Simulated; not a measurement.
# F6CsBr, a composed functional: a self-consistent calculation at fixed positions

Program: an electronic-structure code (development build), plane waves with its own PAW datasets. The cell is disordered. It was generated, and needn't be a real material.

## Input

Lengths are in Å, energies in eV and positions fractional. Keys for the starting density, mixing and convergence are left out.

```yaml
crystal:
  lattice:
    - [5.354739, 0.766545, -0.568846]
    - [0.409165, 5.115105, -0.429004]
    - [0.384636, 0.347718, 5.308661]
  atoms:
    - { symbol: F, position: [0.303671, 0.402482, 0.813308] }
    - { symbol: F, position: [0.33348, 0.527583, 0.477725] }
    - { symbol: F, position: [0.161601, 0.285041, 0.331028] }
    - { symbol: F, position: [0.032258, 0.067694, 0.104164] }
    - { symbol: F, position: [0.169093, 0.684141, 0.117271] }
    - { symbol: F, position: [0.495473, 0.727037, 0.154475] }
    - { symbol: Cs, position: [0.780859, 0.795646, 0.660383] }
    - { symbol: Br, position: [0.558687, 0.266762, 0.163476] }
kpoints:
  mp_grid: { grid: [4, 4, 4], shift: [0.0, 0.0, 0.0] }
magnetization:
  spin_polarized: false
scf:
  occupations: { method: tetrahedron }
  lower_state_search: "off"
hamiltonian:
  pseudopotentials: { kind: paw }
  xc:
    exchange: { pbe: { weight: 1.0, kappa: 1.137, mu: 0.1707 } }
    correlation: lyp
basis:
  ecutwfc: 420
```

## Result

- Free energy: -13199.2811 eV per cell, -1649.9101 eV per atom (its zero depends on the PAW datasets)
- Valence electrons: 58
- k-points at the start of the run: 36
- Spin: not polarised

Electrons near each atom are the smooth valence density's integral over a sphere (radii in Å: F 0.96, Cs 1.40, Br 1.40). The spheres may overlap, only waves up to 11 Å⁻¹ are summed, and the values aren't ionic charges.

| Atom | Electrons |
|---|---|
| F 1 | 6.47 |
| F 2 | 6.48 |
| F 3 | 6.45 |
| F 4 | 6.43 |
| F 5 | 6.46 |
| F 6 | 6.50 |
| Cs 7 | 6.68 |
| Br 8 | 5.64 |

Long-wave Fourier components of the smooth valence density, as its integral over the cell times exp(-iG·r), in electrons:

| h k l | d, Å | Re | Im |
|---|---|---|---|
| 0 0 1 | 5.332 | 5.94 | -13.3 |
| 1 0 0 | 5.296 | -2.49 | -16.6 |
| 0 1 0 | 5.015 | -9.41 | 1.55 |
| 1 1 0 | 4.140 | 3.69 | 9.67 |
| 1 0 -1 | 3.799 | 8.40 | -0.08 |
| 1 0 1 | 3.718 | -4.68 | -2.11 |
| 0 1 -1 | 3.666 | 6.78 | 4.01 |
| 0 1 1 | 3.640 | 4.50 | -0.39 |
| 1 1 -1 | 3.307 | 16.1 | 3.89 |
| 1 -1 0 | 3.288 | 13.6 | 16.0 |
| 1 1 1 | 3.235 | -1.24 | -9.98 |
| 1 -1 -1 | 2.810 | -6.59 | -6.36 |
| 1 -1 1 | 2.788 | 0.34 | -0.01 |
| 0 0 2 | 2.666 | -3.25 | -8.87 |

This state isn't known to be the ground state.
